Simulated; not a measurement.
# Cl, a composed functional: a self-consistent calculation at fixed positions

Program: an electronic-structure code (development build), plane waves with its own PAW datasets. The system is an isolated atom, molecule or cluster in a periodic box.

## Input

Lengths are in Å, energies in eV and positions fractional. Keys for the starting density, mixing and convergence are left out.

```yaml
crystal:
  lattice:
    - [11.48383, 0.0, 0.0]
    - [0.0, 10.893973, 0.0]
    - [0.0, 0.0, 9.488469]
  atoms:
    - { symbol: Cl, position: [0.648832, 0.628074, 0.332071] }
kpoints:
  mp_grid: { grid: [1, 1, 1], shift: [0.0, 0.0, 0.0] }
magnetization:
  spin_polarized: false
scf:
  occupations: { method: fermi_dirac }
  lower_state_search: "off"
hamiltonian:
  pseudopotentials: { kind: paw }
  xc: { exchange: r2scan, correlation: pbe }
basis:
  ecutwfc: 500
```

## Result

- Free energy: -1081.7964 eV per cell, -1081.7964 eV per atom (its zero depends on the PAW datasets)
- Energy extrapolated to zero smearing: -1081.6612 eV per cell
- Valence electrons: 7
- k-points at the start of the run: 1
- Spin: not polarised

Electrons near each atom are the smooth valence density's integral over a sphere (radii in Å: Cl 1.28). The spheres may overlap, only waves up to 11 Å⁻¹ are summed, and the values aren't ionic charges.

| Atom | Electrons |
|---|---|
| Cl 1 | 5.85 |

Long-wave Fourier components of the smooth valence density, as its integral over the cell times exp(-iG·r), in electrons:

| h k l | d, Å | Re | Im |
|---|---|---|---|
| 1 0 0 | 11.484 | -3.95 | 5.35 |
| 0 1 0 | 10.894 | -4.59 | 4.77 |
| 0 0 1 | 9.489 | -3.21 | -5.65 |
| 1 1 0 | 7.904 | -1.06 | -6.20 |
| 1 -1 0 | 7.904 | 6.24 | -0.82 |
| 1 0 1 | 7.315 | 6.13 | 0.74 |
| 1 0 -1 | 7.315 | -2.52 | -5.64 |
| 0 1 1 | 7.155 | 5.95 | 1.52 |
| 0 1 -1 | 7.155 | -1.75 | -5.89 |
| 1 1 1 | 6.073 | -4.53 | 3.70 |
| 1 1 -1 | 6.073 | 5.50 | 1.99 |
| 1 -1 1 | 6.073 | -3.52 | -4.67 |
| 1 -1 -1 | 6.073 | -2.20 | 5.42 |
| 2 0 0 | 5.742 | -1.69 | -5.47 |

This state isn't known to be the ground state.
